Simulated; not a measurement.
# K3TiF6, a composed functional +U: a self-consistent calculation at fixed positions

Program: an electronic-structure code (development build), plane waves with its own PAW datasets. The cell is a known structure type with other elements put in, then strained and with its atoms displaced. It was generated, and needn't be a real material.

## Input

Lengths are in Å, energies in eV and positions fractional. Keys for the starting density, mixing and convergence are left out.

```yaml
crystal:
  lattice:
    - [-0.005085, 4.216466, 4.320545]
    - [4.221959, -0.023016, 4.338476]
    - [4.194858, 4.207297, 0.004085]
  atoms:
    - { symbol: K, position: [0.237715, 0.318984, 0.215085] }
    - { symbol: K, position: [0.774465, 0.783073, 0.755856] }
    - { symbol: Ti, position: [0.974277, 0.970222, 0.021679] }
    - { symbol: K, position: [0.493811, 0.514048, 0.567707] }
    - { symbol: F, position: [0.77785, 0.205018, 0.218755] }
    - { symbol: F, position: [0.211931, 0.774751, 0.22232] }
    - { symbol: F, position: [0.208636, 0.750943, 0.789172] }
    - { symbol: F, position: [0.761551, 0.250365, 0.787791] }
    - { symbol: F, position: [0.191865, 0.238262, 0.798281] }
    - { symbol: F, position: [0.818614, 0.73954, 0.239688] }
kpoints:
  mp_grid: { grid: [4, 4, 4], shift: [0.5, 0.0, 0.5] }
magnetization:
  spin_polarized: false
scf:
  occupations: { method: fermi_dirac, width: 0.0105 }
  lower_state_search: "off"
hamiltonian:
  pseudopotentials: { kind: paw }
  xc: { exchange: r2scan, correlation: pbesol }
  hubbard:
    projectors: all-electron-ortho-atomic
    sites: [{ species: Ti, l: d, u_eff: 5.46 }]
basis:
  ecutwfc: 500
```

## Result

- Free energy: -12021.1082 eV per cell, -1202.1108 eV per atom (its zero depends on the PAW datasets)
- Energy extrapolated to zero smearing: -12021.1046 eV per cell
- Valence electrons: 81
- k-points at the start of the run: 32
- Spin: not polarised

Electrons near each atom are the smooth valence density's integral over a sphere (radii in Å: K 1.40, Ti 1.40, F 0.96). The spheres may overlap, only waves up to 11 Å⁻¹ are summed, and the values aren't ionic charges.

| Atom | Electrons |
|---|---|
| K 1 | 7.84 |
| K 2 | 7.82 |
| Ti 3 | 12.83 |
| K 4 | 8.35 |
| F 5 | 6.82 |
| F 6 | 6.82 |
| F 7 | 6.89 |
| F 8 | 6.84 |
| F 9 | 6.77 |
| F 10 | 6.91 |

Eigenvalues of the Hubbard occupation matrices (for one spin):

- Ti 3 3d: 0.09 0.09 0.17 0.19 0.55

Long-wave Fourier components of the smooth valence density, as its integral over the cell times exp(-iG·r), in electrons:

| h k l | d, Å | Re | Im |
|---|---|---|---|
| 0 1 0 | 4.937 | 3.67 | 2.90 |
| 1 0 0 | 4.910 | 13.8 | 1.19 |
| 1 1 1 | 4.901 | 9.61 | 5.42 |
| 0 0 1 | 4.895 | 12.6 | 1.36 |
| 1 1 0 | 4.327 | 16.4 | 9.23 |
| 1 0 1 | 4.223 | 15.5 | -5.14 |
| 0 1 1 | 4.211 | 15.2 | -3.15 |
| 0 1 -1 | 3.027 | 10.4 | 0.32 |
| 1 2 1 | 3.026 | 9.20 | -9.72 |
| 2 1 1 | 3.018 | 12.5 | 0.20 |
| 1 0 -1 | 3.010 | 13.3 | 2.85 |
| 1 -1 0 | 2.993 | 10.8 | 1.38 |
| 1 1 2 | 2.971 | 10.6 | -8.10 |
| 1 2 0 | 2.605 | -1.37 | 3.23 |

This state isn't known to be the ground state.
